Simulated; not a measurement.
# In2CdSe4, r2SCAN: a self-consistent calculation at fixed positions

Program: an electronic-structure code (development build), plane waves with its own PAW datasets. The cell is a known structure type with other elements put in, at an estimated volume. It was generated, and needn't be a real material.

## Input

Lengths are in Å, energies in eV and positions fractional. Keys for the starting density, mixing and convergence are left out.

```yaml
crystal:
  lattice:
    - [0.0, 5.925317, 0.0]
    - [5.925317, 0.0, 0.0]
    - [2.962658, 2.962658, -5.924359]
  atoms:
    - { symbol: In, position: [0.75, 0.25, 0.5] }
    - { symbol: Cd, position: [0.0, 0.0, 0.0] }
    - { symbol: Se, position: [0.365, 0.405, 0.73] }
    - { symbol: Se, position: [0.595, 0.095, 0.27] }
    - { symbol: Se, position: [0.905, 0.865, 0.73] }
    - { symbol: Se, position: [0.135, 0.635, 0.27] }
    - { symbol: In, position: [0.5, 0.5, 0.0] }
kpoints:
  mp_grid: { grid: [4, 4, 3], shift: [0.5, 0.5, 0.0] }
magnetization:
  spin_polarized: false
scf:
  occupations: { method: fermi_dirac }
  lower_state_search: "off"
hamiltonian:
  pseudopotentials: { kind: paw }
  xc: r2scan
basis:
  ecutwfc: 500
```

## Result

- Free energy: -41409.4582 eV per cell, -5915.6369 eV per atom (its zero depends on the PAW datasets)
- Energy extrapolated to zero smearing: -41409.4582 eV per cell
- Valence electrons: 110
- k-points at the start of the run: 24
- Spin: not polarised

Electrons near each atom are the smooth valence density's integral over a sphere (radii in Å: In 1.40, Cd 1.40, Se 1.40). The spheres may overlap, only waves up to 11 Å⁻¹ are summed, and the values aren't ionic charges.

| Atom | Electrons |
|---|---|
| In 1 | 11.42 |
| Cd 2 | 18.76 |
| Se 3 | 15.05 |
| Se 4 | 15.05 |
| Se 5 | 15.05 |
| Se 6 | 15.05 |
| In 7 | 11.42 |

Long-wave Fourier components of the smooth valence density, as the integral over the cell of the density times exp(-iG·r), in electrons:

| h k l | d, Å | Re | Im |
|---|---|---|---|
| 0 0 1 | 5.924 | 10.5 | 0.00 |
| 0 1 0 | 5.300 | 6.76 | -5.18 |
| 0 1 1 | 5.300 | 6.76 | 5.18 |
| 1 0 0 | 5.300 | 6.76 | 5.18 |
| 1 0 1 | 5.300 | 6.76 | -5.18 |
| 1 -1 0 | 4.190 | 15.1 | 0.00 |
| 1 1 1 | 4.190 | 15.1 | 0.00 |
| 1 -1 1 | 3.421 | 31.3 | 46.2 |
| 1 -1 -1 | 3.421 | 31.3 | -46.2 |
| 1 1 0 | 3.421 | 31.3 | 46.2 |
| 1 1 2 | 3.421 | 31.3 | -46.2 |
| 0 1 -1 | 3.286 | 6.19 | 11.2 |
| 1 0 -1 | 3.286 | 6.19 | -11.2 |
| 0 1 2 | 3.286 | 6.19 | -11.2 |

This state isn't known to be the ground state.
